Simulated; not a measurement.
# TaBr2, PBEsol: a self-consistent calculation at fixed positions

Program: an electronic-structure code (development build), plane waves with its own PAW datasets. The cell is a known structure type with other elements put in, then strained and with its atoms displaced. It was generated, and needn't be a real material.

## Input

Lengths are in Å, energies in eV and positions fractional. Keys for the starting density, mixing and convergence are left out.

```yaml
crystal:
  lattice:
    - [3.804562, 0.018836, -0.118452]
    - [-1.885969, 3.298307, 0.066207]
    - [-0.194623, 0.013244, 6.316905]
  atoms:
    - { symbol: Ta, position: [0.998695, 0.976168, 0.999536] }
    - { symbol: Br, position: [0.345664, 0.686507, 0.28075] }
    - { symbol: Br, position: [0.685384, 0.350809, 0.753825] }
kpoints:
  mp_grid: { grid: [5, 5, 3], shift: [0.5, 0.5, 0.5] }
magnetization:
  spin_polarized: false
scf:
  occupations: { method: methfessel_paxton, width: 0.2313 }
  lower_state_search: "off"
hamiltonian:
  pseudopotentials: { kind: paw }
  xc: pbesol
basis:
  ecutwfc: 420
```

## Result

- Free energy: -15279.5225 eV per cell, -5093.1742 eV per atom (its zero depends on the PAW datasets)
- Energy extrapolated to zero smearing: -15279.5219 eV per cell
- Valence electrons: 27
- k-points at the start of the run: 38
- Spin: not polarised

Electrons near each atom are the smooth valence density's integral over a sphere (radii in Å: Ta 1.40, Br 1.40). The spheres may overlap, only waves up to 11 Å⁻¹ are summed, and the values aren't ionic charges.

| Atom | Electrons |
|---|---|
| Ta 1 | 10.99 |
| Br 2 | 6.08 |
| Br 3 | 6.16 |

Long-wave Fourier components of the smooth valence density, as its integral over the cell times exp(-iG·r), in electrons:

| h k l | d, Å | Re | Im |
|---|---|---|---|
| 0 0 1 | 6.308 | 9.90 | 0.12 |
| 1 0 0 | 3.309 | 4.09 | 0.36 |
| 0 1 0 | 3.308 | 3.94 | 1.50 |
| 1 -1 0 | 3.280 | 3.72 | -1.09 |
| 0 0 2 | 3.154 | 0.95 | 1.41 |
| 1 0 -1 | 2.994 | 11.6 | 0.07 |
| 1 -1 -1 | 2.979 | 2.00 | -1.55 |
| 0 1 1 | 2.935 | 11.0 | -0.06 |
| 0 1 -1 | 2.924 | 1.84 | 1.00 |
| 1 0 1 | 2.870 | 1.97 | 0.98 |
| 1 -1 1 | 2.846 | 10.5 | -1.23 |
| 1 0 -2 | 2.344 | 5.61 | 0.12 |
| 1 -1 -2 | 2.340 | 6.55 | -0.23 |
| 0 1 2 | 2.288 | 5.24 | 0.39 |

This state isn't known to be the ground state.
